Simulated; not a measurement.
# LaRu2Si2, PBE: a self-consistent calculation at fixed positions

Program: an electronic-structure code (development build), plane waves with its own PAW datasets. The cell matches entry 1538187 of the Crystallography Open Database, at 1.038 times its volume per atom.

## Input

Lengths are in Å, energies in eV and positions fractional. Keys for the starting density, mixing and convergence are left out.

```yaml
crystal:
  lattice:
    - [0.0, 4.272675, 0.0]
    - [4.272675, 0.0, 0.0]
    - [2.136337, 2.136337, -5.03788]
  atoms:
    - { symbol: La, position: [0.0, 0.0, 0.0] }
    - { symbol: Ru, position: [0.75, 0.25, 0.5] }
    - { symbol: Ru, position: [0.25, 0.75, 0.5] }
    - { symbol: Si, position: [0.375, 0.375, 0.25] }
    - { symbol: Si, position: [0.625, 0.625, 0.75] }
kpoints:
  mp_grid: { grid: [5, 5, 4], shift: [0.0, 0.0, 0.0] }
magnetization:
  spin_polarized: false
scf:
  occupations: { method: fermi_dirac }
  lower_state_search: "off"
hamiltonian:
  pseudopotentials: { kind: paw }
  xc: pbe
basis:
  ecutwfc: 420
```

## Result

- Free energy: -19283.2160 eV per cell, -3856.6432 eV per atom (its zero depends on the PAW datasets)
- Energy extrapolated to zero smearing: -19283.1629 eV per cell
- Valence electrons: 51
- k-points at the start of the run: 33
- Spin: not polarised

Electrons near each atom are the smooth valence density's integral over a sphere (radii in Å: La 1.40, Ru 1.40, Si 1.40). The spheres may overlap, only waves up to 11 Å⁻¹ are summed, and the values aren't ionic charges.

| Atom | Electrons |
|---|---|
| La 1 | 8.21 |
| Ru 2 | 15.23 |
| Ru 3 | 15.23 |
| Si 4 | 3.68 |
| Si 5 | 3.68 |

Long-wave Fourier components of the smooth valence density, as its integral over the cell times exp(-iG·r), in electrons:

| h k l | d, Å | Re | Im |
|---|---|---|---|
| 0 0 1 | 5.038 | -19.2 | 0.00 |
| 0 1 0 | 3.934 | 3.15 | 0.00 |
| 0 1 1 | 3.934 | 3.15 | 0.00 |
| 1 0 0 | 3.934 | 3.15 | 0.00 |
| 1 0 1 | 3.934 | 3.15 | 0.00 |
| 1 1 1 | 3.021 | -13.2 | 0.00 |
| 1 -1 0 | 3.021 | -13.2 | 0.00 |
| 0 1 2 | 2.640 | 4.11 | 0.00 |
| 1 0 2 | 2.640 | 4.11 | 0.00 |
| 0 1 -1 | 2.640 | 4.11 | 0.00 |
| 1 0 -1 | 2.640 | 4.11 | 0.00 |
| 1 1 0 | 2.591 | 19.5 | 0.00 |
| 1 1 2 | 2.591 | 19.5 | 0.00 |
| 1 -1 1 | 2.591 | 19.5 | 0.00 |

This state isn't known to be the ground state.
